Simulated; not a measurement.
# Pr2Mn2SiH, LDA: a self-consistent calculation at fixed positions

Program: an electronic-structure code (development build), plane waves with its own PAW datasets. The cell is a known structure type with other elements put in, at an estimated volume. It was generated, and needn't be a real material.

## Input

Lengths are in Å, energies in eV and positions fractional. Keys for the starting density, mixing and convergence are left out.

```yaml
crystal:
  lattice:
    - [-2.01792675, 3.07843823, 4.53172708]
    - [4.0358535, 0.0, 0.0]
    - [2.01792675, 3.07843823, -4.53172708]
  atoms:
    - { symbol: Pr, position: [0.30991, 0.80991, 0.69009], spin: 2, spin_axis: [1.0, 0.0, 0.0] }
    - { symbol: Pr, position: [0.69009, 0.19009, 0.30991], spin: 2, spin_axis: [-0.5, 0.86602, 0.0] }
    - { symbol: Mn, position: [0.7956, 0.5, 0.7956], spin: 4.5, spin_axis: [-0.49999, -0.86603, 0.0] }
    - { symbol: Mn, position: [0.2044, 0.5, 0.2044], spin: 4.5, spin_axis: [1.0, 1.0e-05, 0.0] }
    - { symbol: Si, position: [0.0, 0.0, 0.0] }
    - { symbol: H, position: [0.5, 0.5, 0.5] }
kpoints:
  mp_grid: { grid: [4, 5, 4], shift: [0.0, 0.0, 0.0] }
magnetization:
  noncollinear: true
  spin_orbit: false
scf:
  occupations: { method: gaussian, width: 0.256 }
hamiltonian:
  pseudopotentials: { kind: paw }
  xc: lda
basis:
  ecutwfc: 420
```

## Result

- Free energy: -21811.4791 eV per cell, -3635.2465 eV per atom (its zero depends on the PAW datasets)
- Energy extrapolated to zero smearing: -21811.1347 eV per cell
- Valence electrons: 61
- k-points at the start of the run: 42
- Spin: spinor wavefunctions
- Total spin moment of the cell: about (0.0, 1.0, 0.0) μB

Electrons near each atom are the smooth valence density's integral over a sphere (radii in Å: Pr 1.40, Mn 1.40, Si 1.40, H 0.66). The spheres may overlap, only waves up to 11 Å⁻¹ are summed, and the values aren't ionic charges. The spin moments are the program's own, under a smooth weight round each atom that overlaps its neighbours', so an atom can show some of a neighbour's spin and they needn't add up to the total.

| Atom | Electrons | Spin moment (x, y, z), μB |
|---|---|---|
| Pr 1 | 10.45 | 0.02, 2.04, 0.00 |
| Pr 2 | 10.45 | 0.02, 2.04, 0.00 |
| Mn 3 | 14.68 | -0.02, -1.91, 0.00 |
| Mn 4 | 14.68 | -0.02, -1.91, 0.00 |
| Si 5 | 3.53 | 0.00, -0.04, 0.00 |
| H 6 | 0.66 | 0.00, -0.26, 0.00 |

Long-wave Fourier components of the smooth valence density, as its integral over the cell times exp(-iG·r), in electrons:

| h k l | d, Å | Re | Im |
|---|---|---|---|
| 1 0 0 | 5.093 | 2.30 | 0.00 |
| 0 0 1 | 5.093 | 2.30 | 0.00 |
| 1 0 -1 | 4.532 | 15.8 | 0.00 |
| 0 1 0 | 3.687 | -17.0 | 0.00 |
| 1 -1 -1 | 3.687 | -17.0 | 0.00 |
| 1 -1 0 | 3.375 | -17.3 | 0.00 |
| 0 1 1 | 3.375 | -17.3 | 0.00 |
| 1 0 1 | 3.078 | -4.34 | 0.00 |
| 2 0 -1 | 2.712 | 14.4 | 0.00 |
| 1 0 -2 | 2.712 | 14.4 | 0.00 |
| 1 1 0 | 2.707 | 2.83 | 0.00 |
| 2 -1 -1 | 2.707 | 2.83 | 0.00 |
| 0 1 -1 | 2.707 | 2.83 | 0.00 |
| 1 -1 -2 | 2.707 | 2.83 | 0.00 |

This state isn't known to be the ground state. An open f shell has many self-consistent states, and a run often ends in a higher one.
